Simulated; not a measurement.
# LuBi2O3Br, r2SCAN: a self-consistent calculation at fixed positions

Program: an electronic-structure code (development build), plane waves with its own PAW datasets. The cell is a crystal's, with a point defect. It was generated, and needn't be a real material.

## Input

Lengths are in Å, energies in eV and positions fractional. Keys for the starting density, mixing and convergence are left out.

```yaml
crystal:
  lattice:
    - [3.81316, 0.003688, -0.030881]
    - [0.003688, 3.788985, -0.014741]
    - [-0.073327, -0.035002, 8.917706]
  atoms:
    - { symbol: Lu, position: [0.962035, 0.971304, 0.995896] }
    - { symbol: Bi, position: [0.500684, 0.469474, 0.761038] }
    - { symbol: Bi, position: [0.48553, 0.484914, 0.274067] }
    - { symbol: O, position: [0.523578, 0.99064, 0.827874] }
    - { symbol: O, position: [0.505833, 0.030134, 0.148058] }
    - { symbol: O, position: [0.010254, 0.484402, 0.148038] }
    - { symbol: Br, position: [0.981723, 0.983773, 0.500873] }
kpoints:
  mp_grid: { grid: [5, 5, 2], shift: [0.5, 0.5, 0.0] }
magnetization:
  spin_polarized: false
scf:
  occupations: { method: fermi_dirac }
  lower_state_search: "off"
hamiltonian:
  pseudopotentials: { kind: paw }
  xc: r2scan
basis:
  ecutwfc: 500
```

## Result

- Free energy: -44067.2440 eV per cell, -6295.3206 eV per atom (its zero depends on the PAW datasets)
- Energy extrapolated to zero smearing: -44067.2267 eV per cell
- Valence electrons: 80
- k-points at the start of the run: 26
- Spin: not polarised

Electrons near each atom are the smooth valence density's integral over a sphere (radii in Å: Lu 1.40, Bi 1.40, O 0.95, Br 1.40). The spheres may overlap, only waves up to 11 Å⁻¹ are summed, and the values aren't ionic charges.

| Atom | Electrons |
|---|---|
| Lu 1 | 22.91 |
| Bi 2 | 13.15 |
| Bi 3 | 12.83 |
| O 4 | 5.91 |
| O 5 | 5.79 |
| O 6 | 5.77 |
| Br 7 | 6.11 |

Long-wave Fourier components of the smooth valence density, as its integral over the cell times exp(-iG·r), in electrons:

| h k l | d, Å | Re | Im |
|---|---|---|---|
| 0 0 1 | 8.917 | 25.8 | -3.39 |
| 0 0 2 | 4.458 | -1.66 | -0.15 |
| 1 0 0 | 3.813 | -1.39 | 4.84 |
| 0 1 0 | 3.789 | 8.78 | -0.02 |
| 1 0 -1 | 3.527 | 14.7 | 8.31 |
| 0 1 -1 | 3.497 | 18.2 | -2.43 |
| 1 0 1 | 3.485 | 11.3 | 0.45 |
| 0 1 1 | 3.477 | 17.1 | 6.87 |
| 0 0 3 | 2.972 | 3.06 | -2.87 |
| 1 0 -2 | 2.921 | 37.1 | 10.7 |
| 0 1 -2 | 2.898 | 32.6 | 4.42 |
| 0 1 2 | 2.876 | 30.0 | 6.68 |
| 1 0 2 | 2.875 | 35.2 | -1.50 |
| 1 1 0 | 2.690 | 18.0 | 10.8 |

This state isn't known to be the ground state.
